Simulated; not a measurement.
# Pt3Mg3Y3, PBE with spin-orbit coupling: a self-consistent calculation at fixed positions

Program: an electronic-structure code (development build), plane waves with its own PAW datasets. The cell is a known structure type with other elements put in, at an estimated volume. It was generated, and needn't be a real material.

## Input

Lengths are in Å, energies in eV and positions fractional. Keys for the starting density, mixing and convergence are left out.

```yaml
crystal:
  lattice:
    - [7.293428, 0.0, 0.0]
    - [-3.646714, 6.316296, 0.0]
    - [0.0, 0.0, 4.008268]
  atoms:
    - { symbol: Pt, position: [0.3333, 0.6667, 0.5] }
    - { symbol: Pt, position: [0.6667, 0.3333, 0.5] }
    - { symbol: Mg, position: [0.2414, 0.0, 0.5] }
    - { symbol: Mg, position: [0.7586, 0.7586, 0.5] }
    - { symbol: Mg, position: [0.0, 0.2414, 0.5] }
    - { symbol: Pt, position: [0.0, 0.0, 0.0] }
    - { symbol: "Y", position: [0.58663, 0.0, 0.0] }
    - { symbol: "Y", position: [0.41337, 0.41337, 0.0] }
    - { symbol: "Y", position: [0.0, 0.58663, 0.0] }
kpoints:
  mp_grid: { grid: [3, 3, 5], shift: [0.0, 0.0, 0.0] }
magnetization:
  noncollinear: true
  spin_orbit: true
scf:
  occupations: { method: fermi_dirac }
hamiltonian:
  pseudopotentials: { kind: paw_fr }
  xc: pbe
basis:
  ecutwfc: 420
```

## Result

- Free energy: -55000.9618 eV per cell, -6111.2180 eV per atom (its zero depends on the PAW datasets)
- Energy extrapolated to zero smearing: -55000.8323 eV per cell
- Valence electrons: 117
- k-points at the start of the run: 12
- Spin: spinor wavefunctions, with every site's spin moment under 0.01 μB

Electrons near each atom are the smooth valence density's integral over a sphere (radii in Å: Pt 1.40, Mg 1.40, Y 1.40). The spheres may overlap, only waves up to 11 Å⁻¹ are summed, and the values aren't ionic charges.

| Atom | Electrons |
|---|---|
| Pt 1 | 17.05 |
| Pt 2 | 17.05 |
| Mg 3 | 9.21 |
| Mg 4 | 9.21 |
| Mg 5 | 9.21 |
| Pt 6 | 17.13 |
| Y 7 | 8.92 |
| Y 8 | 8.92 |
| Y 9 | 8.92 |

Long-wave Fourier components of the smooth valence density, as its integral over the cell times exp(-iG·r), in electrons:

| h k l | d, Å | Re | Im |
|---|---|---|---|
| 1 0 0 | 6.316 | 3.63 | 0.00 |
| 0 1 0 | 6.316 | 3.63 | 0.00 |
| 1 -1 0 | 6.316 | 3.61 | 0.00 |
| 0 0 1 | 4.008 | -16.7 | 0.00 |
| 1 1 0 | 3.647 | 23.4 | -2.30 |
| 2 -1 0 | 3.647 | 23.4 | 2.30 |
| 1 -2 0 | 3.647 | 23.4 | -2.30 |
| 0 1 1 | 3.384 | 11.6 | 0.00 |
| 0 1 -1 | 3.384 | 11.6 | 0.00 |
| 1 0 1 | 3.384 | 11.6 | 0.00 |
| 1 0 -1 | 3.384 | 11.6 | 0.00 |
| 1 -1 1 | 3.384 | 11.6 | 0.00 |
| 1 -1 -1 | 3.384 | 11.6 | 0.00 |
| 2 0 0 | 3.158 | 3.49 | 0.00 |

This state isn't known to be the ground state.
